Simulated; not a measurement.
# Ba3O5Pd3, a composed functional: a self-consistent calculation at fixed positions

Program: an electronic-structure code (development build), plane waves with its own PAW datasets. The cell is a crystal's, with a point defect. It was generated, and needn't be a real material.

## Input

Lengths are in Å, energies in eV and positions fractional. Keys for the starting density, mixing and convergence are left out.

```yaml
crystal:
  lattice:
    - [5.881177, 0.015502, 0.193188]
    - [-2.927163, 5.115173, -0.067325]
    - [0.221021, 0.038666, 6.888797]
  atoms:
    - { symbol: Ba, position: [0.363202, 0.042165, 0.359535] }
    - { symbol: Ba, position: [0.974428, 0.352096, 0.679911] }
    - { symbol: Ba, position: [0.678193, 0.673788, 0.994518] }
    - { symbol: O, position: [0.698968, 0.08561, 0.049423] }
    - { symbol: O, position: [0.876865, 0.579355, 0.361691] }
    - { symbol: O, position: [0.42357, 0.300844, 0.711361] }
    - { symbol: O, position: [0.12777, 0.702278, 0.970797] }
    - { symbol: O, position: [0.31104, 0.425132, 0.289341] }
    - { symbol: Pd, position: [0.414454, 0.989464, 0.812271] }
    - { symbol: Pd, position: [0.994015, 0.410576, 0.176185] }
    - { symbol: Pd, position: [0.569836, 0.560225, 0.496818] }
kpoints:
  mp_grid: { grid: [4, 4, 3], shift: [0.0, 0.0, 0.0] }
magnetization:
  spin_polarized: false
scf:
  occupations: { method: fermi_dirac }
  lower_state_search: "off"
hamiltonian:
  pseudopotentials: { kind: paw }
  xc: { exchange: { b88: 0.89, rpbe: 0.11 }, correlation: lyp }
total_charge: -1
basis:
  ecutwfc: 420
```

## Result

- Free energy: -41695.8354 eV per cell, -3790.5305 eV per atom (its zero depends on the PAW datasets)
- Energy extrapolated to zero smearing: -41695.7147 eV per cell
- Valence electrons: 115
- k-points at the start of the run: 26
- Spin: not polarised

Electrons near each atom are the smooth valence density's integral over a sphere (radii in Å: Ba 1.40, O 0.95, Pd 1.40). The spheres may overlap, only waves up to 11 Å⁻¹ are summed, and the values aren't ionic charges.

| Atom | Electrons |
|---|---|
| Ba 1 | 7.50 |
| Ba 2 | 7.45 |
| Ba 3 | 7.51 |
| O 4 | 5.65 |
| O 5 | 5.74 |
| O 6 | 5.72 |
| O 7 | 5.69 |
| O 8 | 5.69 |
| Pd 9 | 17.63 |
| Pd 10 | 17.78 |
| Pd 11 | 17.81 |

Long-wave Fourier components of the smooth valence density, as its integral over the cell times exp(-iG·r), in electrons:

| h k l | d, Å | Re | Im |
|---|---|---|---|
| 0 0 1 | 6.878 | 1.38 | -3.58 |
| 0 1 0 | 5.123 | -20.8 | -5.15 |
| 1 0 0 | 5.105 | -13.5 | -1.31 |
| 1 -1 0 | 5.084 | -15.2 | -6.06 |
| 1 0 1 | 4.226 | 19.2 | -21.3 |
| 1 -1 1 | 4.191 | -15.5 | 5.89 |
| 0 1 1 | 4.130 | 13.7 | 23.5 |
| 0 1 -1 | 4.087 | 18.2 | -19.9 |
| 1 -1 -1 | 3.993 | -34.4 | 8.21 |
| 1 0 -1 | 3.983 | 7.32 | 19.3 |
| 0 0 2 | 3.439 | -4.12 | 4.17 |
| 1 1 0 | 2.958 | -19.9 | -13.0 |
| 1 -2 0 | 2.946 | -27.3 | -15.2 |
| 1 0 2 | 2.938 | 1.37 | 2.39 |

This state isn't known to be the ground state.
